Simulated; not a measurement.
# As6Sn8, r2SCAN: a self-consistent calculation at fixed positions

Program: an electronic-structure code (development build), plane waves with its own PAW datasets. The cell is a slab in vacuum. It was generated, and needn't be a real material.

## Input

Lengths are in Å, energies in eV and positions fractional. Keys for the starting density, mixing and convergence are left out.

```yaml
crystal:
  lattice:
    - [4.128262, 0.0, 0.0]
    - [-0.176709, 12.480302, 0.0]
    - [0.0, 0.0, 23.11794829]
  atoms:
    - { symbol: As, position: [0.554494, 0.039229, 0.51861617] }
    - { symbol: As, position: [0.059682, 0.006312, 0.36767969] }
    - { symbol: Sn, position: [0.552391, 0.460723, 0.46305299] }
    - { symbol: Sn, position: [0.024093, 0.515689, 0.61227387] }
    - { symbol: Sn, position: [0.041553, 0.58703, 0.40423763] }
    - { symbol: Sn, position: [0.536215, 0.647515, 0.54771186] }
    - { symbol: Sn, position: [0.644439, 0.877881, 0.41449758] }
    - { symbol: Sn, position: [0.0405, 0.920095, 0.57668845] }
    - { symbol: Sn, position: [0.046618, 0.179645, 0.44107248] }
    - { symbol: Sn, position: [0.512505, 0.23553, 0.58177385] }
    - { symbol: As, position: [0.541997, 0.305836, 0.37726524] }
    - { symbol: As, position: [0.033289, 0.366283, 0.52034126] }
    - { symbol: As, position: [0.063771, 0.749626, 0.4885845] }
    - { symbol: As, position: [0.544621, 0.817329, 0.63232031] }
kpoints:
  mp_grid: { grid: [4, 2, 1], shift: [0.5, 0.0, 0.0] }
magnetization:
  spin_polarized: false
scf:
  occupations: { method: fermi_dirac, width: 0.0254 }
  lower_state_search: "off"
hamiltonian:
  pseudopotentials: { kind: paw }
  xc: r2scan
efield:
  axis: 3
  dipole_correction: true
basis:
  ecutwfc: 500
```

## Result

- Free energy: -77491.2355 eV per cell, -5535.0882 eV per atom (its zero depends on the PAW datasets)
- Energy extrapolated to zero smearing: -77491.2193 eV per cell
- Valence electrons: 202
- k-points at the start of the run: 4
- Spin: not polarised

Electrons near each atom are the smooth valence density's integral over a sphere (radii in Å: As 1.40, Sn 1.40). The spheres may overlap, only waves up to 11 Å⁻¹ are summed, and the values aren't ionic charges.

| Atom | Electrons |
|---|---|
| As 1 | 13.86 |
| As 2 | 13.88 |
| Sn 3 | 12.30 |
| Sn 4 | 12.07 |
| Sn 5 | 12.09 |
| Sn 6 | 12.21 |
| Sn 7 | 12.09 |
| Sn 8 | 12.10 |
| Sn 9 | 12.05 |
| Sn 10 | 12.00 |
| As 11 | 13.75 |
| As 12 | 14.05 |
| As 13 | 13.99 |
| As 14 | 13.87 |

Long-wave Fourier components of the smooth valence density, as its integral over the cell times exp(-iG·r), in electrons:

| h k l | d, Å | Re | Im |
|---|---|---|---|
| 0 0 1 | 23.118 | -173 | -4.67 |
| 0 1 0 | 12.480 | 2.44 | 5.24 |
| 0 0 2 | 11.559 | 101 | 5.66 |
| 0 1 1 | 10.982 | -13.7 | -8.50 |
| 0 1 -1 | 10.982 | 14.1 | 1.39 |
| 0 1 2 | 8.480 | 11.8 | 5.20 |
| 0 1 -2 | 8.480 | -23.5 | -5.62 |
| 0 0 3 | 7.706 | -23.1 | -1.74 |
| 0 1 3 | 6.557 | 0.90 | 2.84 |
| 0 1 -3 | 6.557 | 18.7 | 3.61 |
| 0 2 0 | 6.240 | 3.12 | 16.5 |
| 0 2 1 | 6.024 | -5.61 | -18.2 |
| 0 2 -1 | 6.024 | 1.95 | -5.42 |
| 0 0 4 | 5.779 | -26.5 | -5.17 |

This state isn't known to be the ground state.
